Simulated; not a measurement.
# Se4In6K, a composed functional: a self-consistent calculation at fixed positions

Program: an electronic-structure code (development build), plane waves with its own PAW datasets. The cell is a known structure type with other elements put in, at an estimated volume. It was generated, and needn't be a real material.

## Input

Lengths are in Å, energies in eV and positions fractional. Keys for the starting density, mixing and convergence are left out.

```yaml
crystal:
  lattice:
    - [8.348981, 0.0, 0.0]
    - [-4.174491, 7.23043, 0.0]
    - [0.0, 0.0, 4.601415]
  atoms:
    - { symbol: Se, position: [0.3333, 0.6667, 0.0] }
    - { symbol: Se, position: [0.79441, 0.20559, 0.5] }
    - { symbol: Se, position: [0.41118, 0.20559, 0.5] }
    - { symbol: Se, position: [0.79441, 0.58882, 0.5] }
    - { symbol: In, position: [0.19539, 0.80461, 0.5] }
    - { symbol: In, position: [0.60922, 0.80461, 0.5] }
    - { symbol: In, position: [0.19539, 0.39078, 0.5] }
    - { symbol: In, position: [0.53424, 0.46576, 0.0] }
    - { symbol: In, position: [0.93152, 0.46576, 0.0] }
    - { symbol: In, position: [0.53424, 0.06848, 0.0] }
    - { symbol: K, position: [0.0, 0.0, 0.0] }
kpoints:
  mp_grid: { grid: [3, 3, 4], shift: [0.0, 0.0, 0.0] }
magnetization:
  spin_polarized: false
scf:
  occupations: { method: fermi_dirac }
  lower_state_search: "off"
hamiltonian:
  pseudopotentials: { kind: paw }
  xc: { exchange: r2scan, correlation: pbe }
basis:
  ecutwfc: 500
```

## Result

- Free energy: -57123.1856 eV per cell, -5193.0169 eV per atom (its zero depends on the PAW datasets)
- Energy extrapolated to zero smearing: -57123.1134 eV per cell
- Valence electrons: 151
- k-points at the start of the run: 12
- Spin: not polarised

Electrons near each atom are the smooth valence density's integral over a sphere (radii in Å: Se 1.40, In 1.40, K 1.40). The spheres may overlap, only waves up to 11 Å⁻¹ are summed, and the values aren't ionic charges.

| Atom | Electrons |
|---|---|
| Se 1 | 15.05 |
| Se 2 | 15.02 |
| Se 3 | 15.03 |
| Se 4 | 15.03 |
| In 5 | 11.38 |
| In 6 | 11.38 |
| In 7 | 11.38 |
| In 8 | 11.39 |
| In 9 | 11.39 |
| In 10 | 11.39 |
| K 11 | 7.84 |

Long-wave Fourier components of the smooth valence density, as its integral over the cell times exp(-iG·r), in electrons:

| h k l | d, Å | Re | Im |
|---|---|---|---|
| 1 -1 0 | 7.230 | -17.3 | -3.16 |
| 1 0 0 | 7.230 | -17.3 | 3.15 |
| 0 1 0 | 7.230 | -17.3 | -3.15 |
| 0 0 1 | 4.601 | -20.3 | 0.00 |
| 1 -2 0 | 4.175 | 0.46 | 0.01 |
| 2 -1 0 | 4.175 | 0.46 | 0.01 |
| 1 1 0 | 4.175 | 0.46 | 0.00 |
| 1 -1 1 | 3.882 | -5.13 | 9.25 |
| 1 -1 -1 | 3.882 | -5.13 | 9.25 |
| 1 0 1 | 3.882 | -5.12 | -9.26 |
| 1 0 -1 | 3.882 | -5.12 | -9.26 |
| 0 1 1 | 3.882 | -5.12 | 9.26 |
| 0 1 -1 | 3.882 | -5.12 | 9.26 |
| 2 -2 0 | 3.615 | -5.84 | -14.2 |

This state isn't known to be the ground state.
